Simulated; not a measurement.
# Os6Pt2, r2SCAN: a self-consistent calculation at fixed positions

Program: an electronic-structure code (development build), plane waves with its own PAW datasets. The cell is a known structure type with other elements put in, at an estimated volume. It was generated, and needn't be a real material.

## Input

Lengths are in Å, energies in eV and positions fractional. Keys for the starting density, mixing and convergence are left out.

```yaml
crystal:
  lattice:
    - [4.917634, 0.0, 0.0]
    - [0.0, 4.917634, 0.0]
    - [0.0, 0.0, 4.917634]
  atoms:
    - { symbol: Os, position: [0.25, 0.0, 0.5] }
    - { symbol: Os, position: [0.5, 0.75, 0.0] }
    - { symbol: Os, position: [0.75, 0.0, 0.5] }
    - { symbol: Os, position: [0.5, 0.25, 0.0] }
    - { symbol: Os, position: [0.0, 0.5, 0.75] }
    - { symbol: Os, position: [0.0, 0.5, 0.25] }
    - { symbol: Pt, position: [0.0, 0.0, 0.0] }
    - { symbol: Pt, position: [0.5, 0.5, 0.5] }
kpoints:
  mp_grid: { grid: [4, 4, 4], shift: [0.5, 0.5, 0.5] }
magnetization:
  spin_polarized: false
scf:
  occupations: { method: fermi_dirac }
  lower_state_search: "off"
hamiltonian:
  pseudopotentials: { kind: paw }
  xc: r2scan
basis:
  ecutwfc: 500
```

## Result

- Free energy: -93453.7223 eV per cell, -11681.7153 eV per atom (its zero depends on the PAW datasets)
- Energy extrapolated to zero smearing: -93453.5818 eV per cell
- Valence electrons: 132
- k-points at the start of the run: 4
- Spin: not polarised

Electrons near each atom are the smooth valence density's integral over a sphere (radii in Å: Os 1.40, Pt 1.40). The spheres may overlap, only waves up to 11 Å⁻¹ are summed, and the values aren't ionic charges.

| Atom | Electrons |
|---|---|
| Os 1 | 15.02 |
| Os 2 | 15.02 |
| Os 3 | 15.02 |
| Os 4 | 15.02 |
| Os 5 | 15.02 |
| Os 6 | 15.02 |
| Pt 7 | 17.34 |
| Pt 8 | 17.34 |

Long-wave Fourier components of the smooth valence density, as its integral over the cell times exp(-iG·r), in electrons:

| h k l | d, Å | Re | Im |
|---|---|---|---|
| 0 1 1 | 3.477 | 3.73 | 0.00 |
| 0 1 -1 | 3.477 | 3.73 | 0.00 |
| 1 0 1 | 3.477 | 3.73 | 0.00 |
| 1 0 -1 | 3.477 | 3.73 | 0.00 |
| 1 1 0 | 3.477 | 3.73 | 0.00 |
| 1 -1 0 | 3.477 | 3.73 | 0.00 |
| 0 0 2 | 2.459 | 31.7 | 0.00 |
| 0 2 0 | 2.459 | 31.7 | 0.00 |
| 2 0 0 | 2.459 | 31.7 | 0.00 |
| 0 1 2 | 2.199 | 24.0 | 0.00 |
| 0 1 -2 | 2.199 | 24.0 | 0.00 |
| 0 2 1 | 2.199 | -24.0 | 0.00 |
| 0 2 -1 | 2.199 | -24.0 | 0.00 |
| 1 0 2 | 2.199 | -24.0 | 0.00 |

This state isn't known to be the ground state.
